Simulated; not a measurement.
# Ca2Al2F10, a composed functional: a self-consistent calculation at fixed positions

Program: an electronic-structure code (development build), plane waves with its own PAW datasets. The cell is strained, with displaced atoms. It was generated, and needn't be a real material.

## Input

Lengths are in Å, energies in eV and positions fractional. Keys for the starting density, mixing and convergence are left out.

```yaml
crystal:
  lattice:
    - [4.243043, 3.081317, 0.005241]
    - [4.242327, -3.08033, 0.005691]
    - [3.021201, 0.000826, -6.465322]
  atoms:
    - { symbol: Ca, position: [0.534288, 0.479627, 0.73672] }
    - { symbol: Ca, position: [0.425956, 0.573237, 0.24806] }
    - { symbol: Al, position: [0.999878, 0.990798, 0.994539] }
    - { symbol: Al, position: [0.024238, 0.990681, 0.490069] }
    - { symbol: F, position: [0.944981, 0.034734, 0.759168] }
    - { symbol: F, position: [0.035379, 0.97851, 0.252819] }
    - { symbol: F, position: [0.752339, 0.285151, 0.033047] }
    - { symbol: F, position: [0.701858, 0.319052, 0.479432] }
    - { symbol: F, position: [0.255703, 0.723912, 0.973445] }
    - { symbol: F, position: [0.318033, 0.739586, 0.52505] }
    - { symbol: F, position: [0.760573, 0.788275, 0.085873] }
    - { symbol: F, position: [0.215207, 0.219299, 0.38229] }
    - { symbol: F, position: [0.255896, 0.214804, 0.864297] }
    - { symbol: F, position: [0.792537, 0.775095, 0.600169] }
kpoints:
  mp_grid: { grid: [4, 4, 3], shift: [0.0, 0.0, 0.0] }
magnetization:
  spin_polarized: false
scf:
  occupations: { method: fermi_dirac }
  lower_state_search: "off"
hamiltonian:
  pseudopotentials: { kind: paw }
  xc: { exchange: slater, correlation: pbe }
basis:
  ecutwfc: 420
```

## Result

- Free energy: -12369.2345 eV per cell, -883.5168 eV per atom (its zero depends on the PAW datasets)
- Energy extrapolated to zero smearing: -12369.2345 eV per cell
- Valence electrons: 96
- k-points at the start of the run: 26
- Spin: not polarised

Electrons near each atom are the smooth valence density's integral over a sphere (radii in Å: Ca 1.40, Al 1.40, F 0.96). The spheres may overlap, only waves up to 11 Å⁻¹ are summed, and the values aren't ionic charges.

| Atom | Electrons |
|---|---|
| Ca 1 | 8.93 |
| Ca 2 | 8.66 |
| Al 3 | 6.15 |
| Al 4 | 5.96 |
| F 5 | 6.79 |
| F 6 | 6.80 |
| F 7 | 6.75 |
| F 8 | 6.72 |
| F 9 | 6.81 |
| F 10 | 6.80 |
| F 11 | 6.77 |
| F 12 | 6.80 |
| F 13 | 6.73 |
| F 14 | 6.76 |

Long-wave Fourier components of the smooth valence density, as its integral over the cell times exp(-iG·r), in electrons:

| h k l | d, Å | Re | Im |
|---|---|---|---|
| 0 0 1 | 6.469 | -0.61 | 0.93 |
| 1 0 0 | 4.809 | -0.52 | -0.90 |
| 0 1 0 | 4.809 | 0.75 | 2.55 |
| 1 0 1 | 4.465 | -1.04 | -0.72 |
| 0 1 1 | 4.464 | 4.23 | -0.03 |
| 1 1 1 | 4.168 | -2.73 | 2.00 |
| 1 1 0 | 3.846 | 27.7 | -3.14 |
| 0 1 -1 | 3.448 | -0.08 | 0.61 |
| 1 0 -1 | 3.448 | 6.12 | 1.86 |
| 1 1 2 | 3.239 | 0.83 | -3.23 |
| 0 0 2 | 3.235 | 3.70 | 0.00 |
| 1 0 2 | 3.088 | 20.0 | 6.80 |
| 0 1 2 | 3.087 | 17.1 | 5.77 |
| 1 -1 0 | 3.081 | 21.8 | 1.41 |

This state isn't known to be the ground state.
